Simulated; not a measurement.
# Os, a composed functional: a self-consistent calculation at fixed positions

Program: an electronic-structure code (development build), plane waves with its own PAW datasets. The system is an isolated atom, molecule or cluster in a periodic box.

## Input

Lengths are in Å, energies in eV and positions fractional. Keys for the starting density, mixing and convergence are left out.

```yaml
crystal:
  lattice:
    - [9.792191, 0.0, 0.0]
    - [0.0, 9.792191, 0.0]
    - [0.0, 0.0, 9.792191]
  atoms:
    - { symbol: Os, position: [0.5, 0.5, 0.5], spin: 4.0 }
kpoints:
  mp_grid: { grid: [1, 1, 1], shift: [0.0, 0.0, 0.0] }
magnetization:
  spin_polarized: true
scf:
  occupations: { method: fermi_dirac, width: 0.0801 }
hamiltonian:
  pseudopotentials: { kind: paw }
  xc: { exchange: r2scan, correlation: pbe }
basis:
  ecutwfc: 500
```

## Result

- Free energy: -11387.1824 eV per cell, -11387.1824 eV per atom (its zero depends on the PAW datasets)
- Energy extrapolated to zero smearing: -11387.1823 eV per cell
- Valence electrons: 16
- k-points at the start of the run: 1 (the crystal's symmetry wasn't imposed)
- Spin: collinear
- Total spin moment of the cell: about 4.0 μB

Electrons near each atom are the smooth valence density's integral over a sphere (radii in Å: Os 1.40). The spheres may overlap, only waves up to 11 Å⁻¹ are summed, and the values aren't ionic charges. The spin moments are the program's own, from other spheres that don't overlap.

| Atom | Electrons | Spin moment, μB |
|---|---|---|
| Os 1 | 14.12 | 4.00 |

Long-wave Fourier components of the smooth valence density, as its integral over the cell times exp(-iG·r), in electrons:

| h k l | d, Å | Re | Im |
|---|---|---|---|
| 0 0 1 | 9.792 | -15.0 | 0.00 |
| 0 1 0 | 9.792 | -15.0 | 0.00 |
| 1 0 0 | 9.792 | -15.0 | 0.00 |
| 0 1 1 | 6.924 | 14.2 | 0.00 |
| 0 1 -1 | 6.924 | 14.0 | 0.00 |
| 1 0 1 | 6.924 | 14.0 | 0.00 |
| 1 0 -1 | 6.924 | 14.2 | 0.00 |
| 1 1 0 | 6.924 | 14.0 | 0.00 |
| 1 -1 0 | 6.924 | 14.2 | 0.00 |
| 1 1 1 | 5.654 | -13.3 | 0.00 |
| 1 1 -1 | 5.654 | -13.3 | 0.00 |
| 1 -1 1 | 5.654 | -13.2 | 0.00 |
| 1 -1 -1 | 5.654 | -13.6 | 0.00 |
| 0 0 2 | 4.896 | 12.6 | 0.00 |

This state isn't known to be the ground state.
